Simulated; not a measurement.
# GdLaPd2, a composed functional: a self-consistent calculation at fixed positions

Program: an electronic-structure code (development build), plane waves with its own PAW datasets. The cell is a known structure type with other elements put in, then strained and with its atoms displaced. It was generated, and needn't be a real material.

## Input

Lengths are in Å, energies in eV and positions fractional. Keys for the starting density, mixing and convergence are left out.

```yaml
crystal:
  lattice:
    - [-0.010897, 3.486464, 3.560501]
    - [3.349361, 0.103037, 3.446567]
    - [3.377051, 3.40022, 0.075347]
  atoms:
    - { symbol: Gd, position: [0.434136, 0.521662, 0.498003] }
    - { symbol: La, position: [0.015085, 0.040169, 0.985355] }
    - { symbol: Pd, position: [0.246418, 0.252422, 0.292868] }
    - { symbol: Pd, position: [0.76133, 0.74004, 0.744417] }
kpoints:
  mp_grid: { grid: [5, 5, 5], shift: [0.5, 0.5, 0.5] }
magnetization:
  spin_polarized: false
scf:
  occupations: { method: fermi_dirac, width: 0.11 }
  lower_state_search: "off"
hamiltonian:
  pseudopotentials: { kind: paw }
  xc: { exchange: { b88: 0.25, rpbe: 0.75 }, correlation: pbe }
basis:
  ecutwfc: 420
```

## Result

- Free energy: -29571.9434 eV per cell, -7392.9858 eV per atom (its zero depends on the PAW datasets)
- Energy extrapolated to zero smearing: -29571.4676 eV per cell
- Valence electrons: 65
- k-points at the start of the run: 63
- Spin: not polarised

Electrons near each atom are the smooth valence density's integral over a sphere (radii in Å: Gd 1.40, La 1.40, Pd 1.40). The spheres may overlap, only waves up to 11 Å⁻¹ are summed, and the values aren't ionic charges.

| Atom | Electrons |
|---|---|
| Gd 1 | 16.15 |
| La 2 | 8.54 |
| Pd 3 | 17.52 |
| Pd 4 | 17.51 |

Long-wave Fourier components of the smooth valence density, as its integral over the cell times exp(-iG·r), in electrons:

| h k l | d, Å | Re | Im |
|---|---|---|---|
| 1 0 0 | 4.014 | -4.53 | -5.82 |
| 1 1 1 | 3.998 | -2.57 | -5.70 |
| 0 0 1 | 3.884 | -11.1 | 0.86 |
| 0 1 0 | 3.842 | -8.02 | 0.26 |
| 1 1 0 | 3.462 | -9.82 | 1.55 |
| 1 0 1 | 3.388 | -9.66 | 8.43 |
| 0 1 1 | 3.369 | -8.58 | 0.13 |
| 2 1 1 | 2.491 | 28.6 | 1.98 |
| 1 0 -1 | 2.428 | 29.0 | 4.61 |
| 1 2 1 | 2.400 | 28.9 | -1.65 |
| 1 1 2 | 2.395 | 27.9 | -2.08 |
| 1 -1 0 | 2.382 | 28.1 | 3.85 |
| 0 1 -1 | 2.357 | 28.5 | 0.57 |
| 2 1 0 | 2.116 | -4.85 | -5.33 |

This state isn't known to be the ground state.
